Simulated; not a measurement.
# SnAs2S6K2, r2SCAN: a self-consistent calculation at fixed positions

Program: an electronic-structure code (development build), plane waves with its own PAW datasets. The cell is a crystal's, with a point defect. It was generated, and needn't be a real material.

## Input

Lengths are in Å, energies in eV and positions fractional. Keys for the starting density, mixing and convergence are left out.

```yaml
crystal:
  lattice:
    - [3.260374, 5.782837, 0.008625]
    - [-3.34251, 5.830258, -0.019714]
    - [0.030394, -0.006867, 7.199486]
  atoms:
    - { symbol: Sn, position: [0.997484, 0.002825, 0.003977] }
    - { symbol: As, position: [0.340288, 0.334742, 0.070493] }
    - { symbol: S, position: [0.664531, 0.667755, 0.925554] }
    - { symbol: S, position: [0.114576, 0.216655, 0.217668] }
    - { symbol: S, position: [0.65837, 0.118771, 0.230512] }
    - { symbol: S, position: [0.211795, 0.660022, 0.225506] }
    - { symbol: S, position: [0.88876, 0.776622, 0.781943] }
    - { symbol: As, position: [0.341313, 0.879634, 0.780558] }
    - { symbol: S, position: [0.782708, 0.339016, 0.77] }
    - { symbol: K, position: [0.343828, 0.332012, 0.610609] }
    - { symbol: K, position: [0.668737, 0.663995, 0.407449] }
kpoints:
  mp_grid: { grid: [3, 3, 3], shift: [0.5, 0.5, 0.0] }
magnetization:
  spin_polarized: false
scf:
  occupations: { method: fermi_dirac }
  lower_state_search: "off"
hamiltonian:
  pseudopotentials: { kind: paw }
  xc: r2scan
basis:
  ecutwfc: 500
```

## Result

- Free energy: -24292.7057 eV per cell, -2208.4278 eV per atom (its zero depends on the PAW datasets)
- Energy extrapolated to zero smearing: -24292.7022 eV per cell
- Valence electrons: 98
- k-points at the start of the run: 14
- Spin: not polarised

Electrons near each atom are the smooth valence density's integral over a sphere (radii in Å: Sn 1.40, As 1.40, S 1.32, K 1.40). The spheres may overlap, only waves up to 11 Å⁻¹ are summed, and the values aren't ionic charges.

| Atom | Electrons |
|---|---|
| Sn 1 | 12.31 |
| As 2 | 14.31 |
| S 3 | 5.42 |
| S 4 | 5.39 |
| S 5 | 5.42 |
| S 6 | 5.42 |
| S 7 | 5.30 |
| As 8 | 14.26 |
| S 9 | 5.30 |
| K 10 | 7.84 |
| K 11 | 7.83 |

Long-wave Fourier components of the smooth valence density, as the integral over the cell of the density times exp(-iG·r), in electrons:

| h k l | d, Å | Re | Im |
|---|---|---|---|
| 0 0 1 | 7.199 | 23.6 | 5.17 |
| 1 1 0 | 5.806 | 1.67 | -0.42 |
| 0 1 0 | 5.775 | 5.12 | -1.71 |
| 1 0 0 | 5.705 | -5.88 | -13.8 |
| 1 1 -1 | 4.524 | -4.65 | 2.59 |
| 0 1 -1 | 4.523 | 21.7 | -12.5 |
| 1 1 1 | 4.516 | 23.2 | 7.89 |
| 0 1 1 | 4.487 | -1.02 | 1.34 |
| 1 0 1 | 4.485 | 9.42 | -11.8 |
| 1 0 -1 | 4.457 | 7.08 | -4.92 |
| 0 0 2 | 3.600 | -5.04 | -3.59 |
| 1 2 0 | 3.360 | 32.4 | -5.79 |
| 2 1 0 | 3.319 | 19.5 | 1.42 |
| 1 -1 0 | 3.301 | 18.4 | -2.61 |

This state isn't known to be the ground state.
